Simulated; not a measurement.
# Pb8Pd6As3, r2SCAN: a self-consistent calculation at fixed positions

Program: an electronic-structure code (development build), plane waves with its own PAW datasets. The system is an isolated atom, molecule or cluster in a periodic box.

## Input

Lengths are in Å, energies in eV and positions fractional. Keys for the starting density, mixing and convergence are left out.

```yaml
crystal:
  lattice:
    - [15.414653, 0.0, 0.0]
    - [0.0, 15.414653, 0.0]
    - [0.0, 0.0, 15.414653]
  atoms:
    - { symbol: Pb, position: [0.36805913, 0.554029527, 0.716631342] }
    - { symbol: Pb, position: [0.36805913, 0.554029527, 0.356778614] }
    - { symbol: Pb, position: [0.36805913, 0.693375544, 0.536704978] }
    - { symbol: Pd, position: [0.5, 0.600747426, 0.613713462] }
    - { symbol: As, position: [0.5, 0.322310448, 0.679926364] }
    - { symbol: Pb, position: [0.264622189, 0.480828233, 0.536704978] }
    - { symbol: Pb, position: [0.735377811, 0.480828233, 0.536704978] }
    - { symbol: As, position: [0.5, 0.322310448, 0.320073636] }
    - { symbol: As, position: [0.5, 0.5, 0.5] }
    - { symbol: Pd, position: [0.410447706, 0.429944406, 0.606156555] }
    - { symbol: Pd, position: [0.589552294, 0.392366042, 0.426230191] }
    - { symbol: Pd, position: [0.589552294, 0.429944406, 0.606156555] }
    - { symbol: Pd, position: [0.410447706, 0.392366042, 0.426230191] }
    - { symbol: Pd, position: [0.5, 0.646657645, 0.433787098] }
    - { symbol: Pb, position: [0.63194087, 0.554029527, 0.716631342] }
    - { symbol: Pb, position: [0.63194087, 0.693375544, 0.536704978] }
    - { symbol: Pb, position: [0.63194087, 0.554029527, 0.356778614] }
kpoints:
  mp_grid: { grid: [1, 1, 1], shift: [0.0, 0.0, 0.0] }
magnetization:
  spin_polarized: false
scf:
  occupations: { method: fermi_dirac }
  lower_state_search: "off"
hamiltonian:
  pseudopotentials: { kind: paw }
  xc: r2scan
basis:
  ecutwfc: 500
```

## Result

- Free energy: -151866.2941 eV per cell, -8933.3114 eV per atom (its zero depends on the PAW datasets)
- Energy extrapolated to zero smearing: -151866.0552 eV per cell
- Valence electrons: 265
- k-points at the start of the run: 1
- Spin: not polarised

Electrons near each atom are the smooth valence density's integral over a sphere (radii in Å: Pb 1.40, Pd 1.40, As 1.40). The spheres may overlap, only waves up to 11 Å⁻¹ are summed, and the values aren't ionic charges.

| Atom | Electrons |
|---|---|
| Pb 1 | 12.00 |
| Pb 2 | 11.97 |
| Pb 3 | 11.99 |
| Pd 4 | 17.57 |
| As 5 | 13.84 |
| Pb 6 | 11.99 |
| Pb 7 | 11.99 |
| As 8 | 13.91 |
| As 9 | 14.62 |
| Pd 10 | 17.53 |
| Pd 11 | 17.35 |
| Pd 12 | 17.53 |
| Pd 13 | 17.35 |
| Pd 14 | 17.46 |
| Pb 15 | 12.00 |
| Pb 16 | 11.99 |
| Pb 17 | 11.97 |

Long-wave Fourier components of the smooth valence density, as its integral over the cell times exp(-iG·r), in electrons:

| h k l | d, Å | Re | Im |
|---|---|---|---|
| 0 0 1 | 15.415 | -192 | 28.2 |
| 0 1 0 | 15.415 | -200 | 0.94 |
| 1 0 0 | 15.415 | -197 | 0.00 |
| 0 1 1 | 10.900 | 136 | -31.7 |
| 0 1 -1 | 10.900 | 153 | 18.6 |
| 1 0 1 | 10.900 | 140 | -17.5 |
| 1 0 -1 | 10.900 | 140 | 17.5 |
| 1 1 0 | 10.900 | 143 | 4.63 |
| 1 -1 0 | 10.900 | 143 | -4.63 |
| 1 1 1 | 8.900 | -95.3 | 19.7 |
| 1 1 -1 | 8.900 | -108 | -12.4 |
| 1 -1 1 | 8.900 | -108 | 12.4 |
| 1 -1 -1 | 8.900 | -95.3 | -19.7 |
| 0 0 2 | 7.707 | 54.1 | -18.1 |

This state isn't known to be the ground state.
